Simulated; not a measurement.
# NiLi2FO, PBE0: a self-consistent calculation at fixed positions

Program: an electronic-structure code (development build), plane waves with its own PAW datasets. The cell is a crystal's, with a point defect. It was generated, and needn't be a real material.

## Input

Lengths are in Å, energies in eV and positions fractional. Keys for the starting density, mixing and convergence are left out.

```yaml
crystal:
  lattice:
    - [0.001752, 2.80179, -0.000146]
    - [3.645172, 0.00236, -0.050509]
    - [1.884362, 1.402312, -4.557494]
  atoms:
    - { symbol: Ni, position: [0.999408, 0.504766, 0.98754], spin: 2.0 }
    - { symbol: Li, position: [0.266585, 0.822337, 0.424651], spin: 0.0 }
    - { symbol: Li, position: [0.703428, 0.186957, 0.598445], spin: 0.0 }
    - { symbol: F, position: [0.329642, 0.35102, 0.306794], spin: 0.0 }
    - { symbol: O, position: [0.650261, 0.6292, 0.713554], spin: 0.0 }
kpoints:
  mp_grid: { grid: [4, 3, 2], shift: [0, 0, 0] }
magnetization:
  spin_polarized: true
scf:
  occupations: { method: fermi_dirac, width: 0.0324 }
hamiltonian:
  pseudopotentials: { kind: paw }
  xc: pbe0
basis:
  ecutwfc: 420
```

## Result

The hybrid ran on the mesh above. Its free energy and density were then corrected to a 7×5×4 mesh, by adding the change that a PBE run showed between the two meshes.

- Free energy: -7626.2767 eV per cell, -1525.2553 eV per atom (its zero depends on the PAW datasets)
- Valence electrons: 37
- k-points at the start of the run: 14
- Spin: collinear
- Total spin moment of the cell: about 1.0 μB

Electrons near each atom are the smooth valence density's integral over a sphere (radii in Å: Ni 1.38, Li 1.40, F 0.96, O 0.95). The spheres may overlap, only waves up to 11 Å⁻¹ are summed, and the values aren't ionic charges. The spin moments are the program's own, from other spheres that don't overlap.

| Atom | Electrons | Spin moment, μB |
|---|---|---|
| Ni 1 | 18.16 | 0.98 |
| Li 2 | 4.21 | 0.00 |
| Li 3 | 4.06 | 0.00 |
| F 4 | 6.83 | 0.03 |
| O 5 | 5.84 | 0.06 |

Long-wave Fourier components of the smooth valence density, as its integral over the cell times exp(-iG·r), in electrons:

| h k l | d, Å | Re | Im |
|---|---|---|---|
| 0 0 1 | 4.531 | 8.33 | 0.99 |
| 0 1 1 | 3.413 | -19.7 | -0.03 |
| 0 1 0 | 3.349 | -19.3 | -0.69 |
| 1 0 1 | 2.677 | 5.58 | 1.70 |
| 1 0 0 | 2.677 | 7.35 | -1.07 |
| 0 1 2 | 2.357 | -5.69 | -1.38 |
| 0 1 -1 | 2.295 | -6.69 | 1.70 |
| 0 0 2 | 2.265 | 6.50 | 2.97 |
| 1 1 1 | 2.223 | -6.72 | -0.06 |
| 1 -1 0 | 2.220 | -6.69 | -0.64 |
| 1 0 2 | 2.054 | 19.9 | 1.58 |
| 1 0 -1 | 2.054 | 20.0 | 0.17 |
| 1 1 2 | 2.009 | -9.82 | -2.55 |
| 1 -1 -1 | 2.007 | -10.8 | 1.75 |

This state isn't known to be the ground state.
